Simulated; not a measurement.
# Ga4O5Se, a composed functional: a self-consistent calculation at fixed positions

Program: an electronic-structure code (development build), plane waves with its own PAW datasets. The cell is a crystal's, with a point defect. It was generated, and needn't be a real material.

## Input

Lengths are in Å, energies in eV and positions fractional. Keys for the starting density, mixing and convergence are left out.

```yaml
crystal:
  lattice:
    - [2.583091, 4.746195, 0.012124]
    - [-2.571841, 4.7397, 0.067895]
    - [-2.625711, 1.619249, 4.702177]
  atoms:
    - { symbol: Ga, position: [0.332252, 0.319164, 0.101384] }
    - { symbol: Ga, position: [0.147536, 0.674331, 0.428211] }
    - { symbol: Ga, position: [0.635536, 0.739821, 0.95002] }
    - { symbol: Ga, position: [0.868496, 0.307018, 0.614645] }
    - { symbol: O, position: [0.476978, 0.284742, 0.719704] }
    - { symbol: O, position: [0.284825, 0.738093, 0.778318] }
    - { symbol: O, position: [0.902211, 0.506959, 0.761176] }
    - { symbol: Se, position: [0.485267, 0.758425, 0.283543] }
    - { symbol: O, position: [0.792439, 0.222336, 0.227073] }
    - { symbol: O, position: [0.058189, 0.507642, 0.26441] }
kpoints:
  mp_grid: { grid: [4, 5, 4], shift: [0.0, 0.5, 0.0] }
magnetization:
  spin_polarized: false
scf:
  occupations: { method: fermi_dirac }
  lower_state_search: "off"
hamiltonian:
  pseudopotentials: { kind: paw }
  xc: { exchange: { rpbe: 0.49, b88: 0.51 }, correlation: lyp }
total_charge: 2
basis:
  ecutwfc: 420
```

## Result

- Free energy: -23502.4235 eV per cell, -2350.2424 eV per atom (its zero depends on the PAW datasets)
- Energy extrapolated to zero smearing: -23502.3000 eV per cell
- Valence electrons: 96
- k-points at the start of the run: 42
- Spin: not polarised

Electrons near each atom are the smooth valence density's integral over a sphere (radii in Å: Ga 1.40, O 0.95, Se 1.40). The spheres may overlap, only waves up to 11 Å⁻¹ are summed, and the values aren't ionic charges.

| Atom | Electrons |
|---|---|
| Ga 1 | 12.48 |
| Ga 2 | 13.25 |
| Ga 3 | 12.49 |
| Ga 4 | 12.91 |
| O 5 | 5.64 |
| O 6 | 5.51 |
| O 7 | 5.67 |
| Se 8 | 15.85 |
| O 9 | 5.48 |
| O 10 | 5.77 |

Long-wave Fourier components of the smooth valence density, as its integral over the cell times exp(-iG·r), in electrons:

| h k l | d, Å | Re | Im |
|---|---|---|---|
| 0 0 1 | 4.660 | -1.10 | -8.53 |
| 1 1 0 | 4.467 | -2.15 | -8.66 |
| 0 1 1 | 4.338 | 12.3 | -1.30 |
| 1 0 0 | 4.299 | -7.41 | -2.76 |
| 1 1 1 | 3.956 | -12.6 | 2.08 |
| 1 0 -1 | 3.822 | -6.05 | -4.54 |
| 0 1 0 | 3.751 | -22.8 | 8.36 |
| 0 1 2 | 2.803 | -31.1 | 4.31 |
| 1 1 -1 | 2.790 | -19.3 | -2.68 |
| 1 0 1 | 2.754 | -24.9 | 7.83 |
| 2 1 0 | 2.698 | 27.9 | 4.66 |
| 1 2 1 | 2.692 | 16.0 | -13.6 |
| 1 -1 -1 | 2.577 | 12.0 | 3.17 |
| 1 1 2 | 2.427 | -2.16 | 6.81 |

This state isn't known to be the ground state.
